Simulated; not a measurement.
# PrN, a composed functional: a self-consistent calculation at fixed positions

Program: an electronic-structure code (development build), plane waves with its own PAW datasets. The cell is a known structure type with other elements put in, at an estimated volume. It was generated, and needn't be a real material.

## Input

Lengths are in Å, energies in eV and positions fractional. Keys for the starting density, mixing and convergence are left out.

```yaml
crystal:
  lattice:
    - [0.0, 2.524171, 2.524171]
    - [2.524171, 0.0, 2.524171]
    - [2.524171, 2.524171, 0.0]
  atoms:
    - { symbol: Pr, position: [0.0, 0.0, 0.0] }
    - { symbol: "N", position: [0.5, 0.5, 0.5] }
kpoints:
  mp_grid: { grid: [6, 6, 6], shift: [0.0, 0.0, 0.0] }
magnetization:
  spin_polarized: false
scf:
  occupations: { method: fermi_dirac, width: 0.12 }
  lower_state_search: "off"
hamiltonian:
  pseudopotentials: { kind: paw }
  xc: { exchange: { b88: 0.81, slater: 0.19 }, correlation: vwn5 }
basis:
  ecutwfc: 420
```

## Result

- Free energy: -7366.6754 eV per cell, -3683.3377 eV per atom (its zero depends on the PAW datasets)
- Energy extrapolated to zero smearing: -7366.4631 eV per cell
- Valence electrons: 18
- k-points at the start of the run: 16
- Spin: not polarised

Electrons near each atom are the smooth valence density's integral over a sphere (radii in Å: Pr 1.40, N 1.02). The spheres may overlap, only waves up to 11 Å⁻¹ are summed, and the values aren't ionic charges.

| Atom | Electrons |
|---|---|
| Pr 1 | 10.55 |
| N 2 | 4.82 |

Long-wave Fourier components of the smooth valence density, as its integral over the cell times exp(-iG·r), in electrons:

| h k l | d, Å | Re | Im |
|---|---|---|---|
| 0 0 1 | 2.915 | 1.95 | 0.00 |
| 0 1 0 | 2.915 | 1.95 | 0.00 |
| 1 0 0 | 2.915 | 1.95 | 0.00 |
| 1 1 1 | 2.915 | 1.95 | 0.00 |
| 0 1 1 | 2.524 | 7.20 | 0.00 |
| 1 0 1 | 2.524 | 7.20 | 0.00 |
| 1 1 0 | 2.524 | 7.20 | 0.00 |
| 1 2 1 | 1.785 | 3.16 | 0.00 |
| 2 1 1 | 1.785 | 3.16 | 0.00 |
| 0 1 -1 | 1.785 | 3.16 | 0.00 |
| 1 0 -1 | 1.785 | 3.16 | 0.00 |
| 1 1 2 | 1.785 | 3.16 | 0.00 |
| 1 -1 0 | 1.785 | 3.16 | 0.00 |
| 1 2 2 | 1.522 | -0.45 | 0.00 |

This state isn't known to be the ground state.
